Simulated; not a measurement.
# GeS, PBE: a self-consistent calculation at fixed positions

Program: an electronic-structure code (development build), plane waves with its own PAW datasets. The system is an isolated atom, molecule or cluster in a periodic box.

## Input

Lengths are in Å, energies in eV and positions fractional. Keys for the starting density, mixing and convergence are left out.

```yaml
crystal:
  lattice:
    - [9.574629, 0.0, 0.0]
    - [0.0, 6.909717, 0.0]
    - [0.0, 0.0, 9.465033]
  atoms:
    - { symbol: Ge, position: [0.565966, 0.627041, 0.219669] }
    - { symbol: S, position: [0.271752, 0.717495, 0.171139] }
kpoints:
  mp_grid: { grid: [1, 1, 1], shift: [0.0, 0.0, 0.0] }
magnetization:
  spin_polarized: false
scf:
  occupations: { method: fermi_dirac }
  lower_state_search: "off"
hamiltonian:
  pseudopotentials: { kind: paw }
  xc: pbe
basis:
  ecutwfc: 420
```

## Result

- Free energy: -5192.9215 eV per cell, -2596.4607 eV per atom (its zero depends on the PAW datasets)
- Energy extrapolated to zero smearing: -5192.9079 eV per cell
- Valence electrons: 20
- k-points at the start of the run: 1
- Spin: not polarised

Electrons near each atom are the smooth valence density's integral over a sphere (radii in Å: Ge 1.40, S 1.32). The spheres may overlap, only waves up to 11 Å⁻¹ are summed, and the values aren't ionic charges.

| Atom | Electrons |
|---|---|
| Ge 1 | 12.20 |
| S 2 | 4.84 |

Long-wave Fourier components of the smooth valence density, as its integral over the cell times exp(-iG·r), in electrons:

| h k l | d, Å | Re | Im |
|---|---|---|---|
| 1 0 0 | 9.575 | -12.8 | -0.57 |
| 0 0 1 | 9.465 | 5.20 | -17.9 |
| 0 1 0 | 6.910 | -9.84 | 14.2 |
| 1 0 1 | 6.731 | -2.24 | 10.4 |
| 1 0 -1 | 6.731 | -2.86 | -13.4 |
| 1 1 0 | 5.603 | 9.04 | -11.0 |
| 1 -1 0 | 5.603 | 6.57 | 6.23 |
| 0 1 1 | 5.581 | 10.6 | 13.0 |
| 0 1 -1 | 5.581 | -14.7 | -5.26 |
| 1 1 1 | 4.822 | -7.59 | -9.78 |
| 1 1 -1 | 4.822 | 13.3 | 5.90 |
| 1 -1 1 | 4.822 | 5.71 | -5.31 |
| 1 -1 -1 | 4.822 | -5.54 | 8.46 |
| 2 0 0 | 4.787 | 3.57 | -7.08 |

This state isn't known to be the ground state.
